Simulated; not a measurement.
# Pt8, PBEsol: a self-consistent calculation at fixed positions

Program: an electronic-structure code (development build), plane waves with its own PAW datasets. The cell is strained, with displaced atoms. It was generated, and needn't be a real material.

## Input

Lengths are in Å, energies in eV and positions fractional. Keys for the starting density, mixing and convergence are left out.

```yaml
crystal:
  lattice:
    - [0.020615, 4.010719, 3.928131]
    - [3.938942, 0.114897, 3.833849]
    - [4.020526, 3.998021, 0.033313]
  atoms:
    - { symbol: Pt, position: [0.959917, 0.964086, 0.003344] }
    - { symbol: Pt, position: [0.941131, 0.53367, 0.010149] }
    - { symbol: Pt, position: [0.501608, 0.976419, 0.037046] }
    - { symbol: Pt, position: [0.510749, 0.020832, 0.507536] }
    - { symbol: Pt, position: [0.499126, 0.507785, 0.030444] }
    - { symbol: Pt, position: [0.453802, 0.544116, 0.508705] }
    - { symbol: Pt, position: [0.010198, 0.982499, 0.479612] }
    - { symbol: Pt, position: [0.010285, 0.465218, 0.50992] }
kpoints:
  mp_grid: { grid: [4, 4, 4], shift: [0.5, 0.5, 0.0] }
magnetization:
  spin_polarized: false
scf:
  occupations: { method: fermi_dirac }
  lower_state_search: "off"
hamiltonian:
  pseudopotentials: { kind: paw }
  xc: pbesol
basis:
  ecutwfc: 420
```

## Result

- Free energy: -99067.9640 eV per cell, -12383.4955 eV per atom (its zero depends on the PAW datasets)
- Energy extrapolated to zero smearing: -99067.7618 eV per cell
- Valence electrons: 144
- k-points at the start of the run: 32
- Spin: not polarised

Electrons near each atom are the smooth valence density's integral over a sphere (radii in Å: Pt 1.40). The spheres may overlap, only waves up to 11 Å⁻¹ are summed, and the values aren't ionic charges.

| Atom | Electrons |
|---|---|
| Pt 1 | 17.26 |
| Pt 2 | 17.34 |
| Pt 3 | 17.36 |
| Pt 4 | 17.12 |
| Pt 5 | 17.18 |
| Pt 6 | 17.24 |
| Pt 7 | 17.21 |
| Pt 8 | 17.09 |

Long-wave Fourier components of the smooth valence density, as its integral over the cell times exp(-iG·r), in electrons:

| h k l | d, Å | Re | Im |
|---|---|---|---|
| 1 1 1 | 4.597 | -1.94 | -1.07 |
| 1 0 0 | 4.568 | -0.84 | 3.82 |
| 0 0 1 | 4.545 | -0.53 | -6.66 |
| 0 1 0 | 4.421 | 0.48 | 9.36 |
| 0 1 1 | 3.968 | 0.26 | 5.32 |
| 1 0 1 | 3.944 | -0.67 | 15.1 |
| 1 1 0 | 3.862 | -0.79 | 2.93 |
| 1 1 2 | 2.835 | -1.39 | 7.80 |
| 2 1 1 | 2.806 | -0.93 | 8.10 |
| 1 0 -1 | 2.790 | -1.28 | 7.92 |
| 1 -1 0 | 2.761 | 0.46 | 2.69 |
| 1 2 1 | 2.746 | -2.21 | -5.24 |
| 0 1 -1 | 2.715 | -1.39 | 7.65 |
| 2 1 2 | 2.411 | -1.61 | 0.37 |

This state isn't known to be the ground state.
